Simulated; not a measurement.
# Ni4W, a composed functional: a self-consistent calculation at fixed positions

Program: an electronic-structure code (development build), plane waves with its own PAW datasets. The cell matches entry 1523560 of the Crystallography Open Database, at 0.982 times its volume per atom.

## Input

Lengths are in Å, energies in eV and positions fractional. Keys for the starting density, mixing and convergence are left out.

```yaml
crystal:
  lattice:
    - [0.0, 0.0, 3.530945]
    - [2.847216, -2.847216, 1.765473]
    - [2.847216, 2.847216, -1.765473]
  atoms:
    - { symbol: Ni, position: [0.4, 0.8, 0.6], spin: 2.0 }
    - { symbol: Ni, position: [0.2, 0.4, 0.8], spin: -2.0 }
    - { symbol: Ni, position: [0.6, 0.2, 0.4], spin: 2.0 }
    - { symbol: Ni, position: [0.8, 0.6, 0.2], spin: -2.0 }
    - { symbol: W, position: [0.0, 0.0, 0.0], spin: 1.0 }
kpoints:
  mp_grid: { grid: [6, 5, 5], shift: [0, 0, 0] }
magnetization:
  spin_polarized: true
scf:
  occupations: { method: fermi_dirac, width: 0.0153 }
hamiltonian:
  pseudopotentials: { kind: paw }
  xc: { preset: r2scan0, exx: 0.075 }
basis:
  ecutwfc: 500
```

## Result

- Free energy: -33773.4038 eV per cell, -6754.6808 eV per atom (its zero depends on the PAW datasets)
- Energy extrapolated to zero smearing: -33773.4037 eV per cell
- Valence electrons: 86
- k-points at the start of the run: 76
- Spin: collinear
- Total spin moment of the cell: about 0.0 μB

Electrons near each atom are the smooth valence density's integral over a sphere (radii in Å: Ni 1.38, W 1.40). The spheres may overlap, only waves up to 11 Å⁻¹ are summed, and the values aren't ionic charges. The spin moments are the program's own, from other spheres that don't overlap.

| Atom | Electrons | Spin moment, μB |
|---|---|---|
| Ni 1 | 18.14 | 0.12 |
| Ni 2 | 18.14 | -0.11 |
| Ni 3 | 18.14 | 0.12 |
| Ni 4 | 18.14 | -0.11 |
| W 5 | 12.66 | 0.00 |

Long-wave Fourier components of the smooth valence density, as its integral over the cell times exp(-iG·r), in electrons:

| h k l | d, Å | Re | Im |
|---|---|---|---|
| 0 0 1 | 4.027 | -5.73 | 0.00 |
| 0 1 0 | 4.027 | -5.73 | 0.00 |
| 1 1 -1 | 3.001 | -6.40 | 0.00 |
| 1 0 0 | 3.001 | -6.40 | 0.00 |
| 1 0 -1 | 3.001 | -6.40 | 0.00 |
| 1 1 0 | 3.001 | -6.40 | 0.00 |
| 0 1 -1 | 2.847 | -6.52 | 0.00 |
| 0 1 1 | 2.847 | -6.52 | 0.00 |
| 1 0 1 | 2.066 | 47.1 | 0.00 |
| 1 1 -2 | 2.066 | 47.1 | 0.00 |
| 1 2 -1 | 2.066 | -6.63 | 0.00 |
| 1 -1 0 | 2.066 | -6.64 | 0.00 |
| 1 0 -2 | 2.066 | -6.64 | 0.00 |
| 1 1 1 | 2.066 | -6.64 | 0.00 |

This state isn't known to be the ground state.
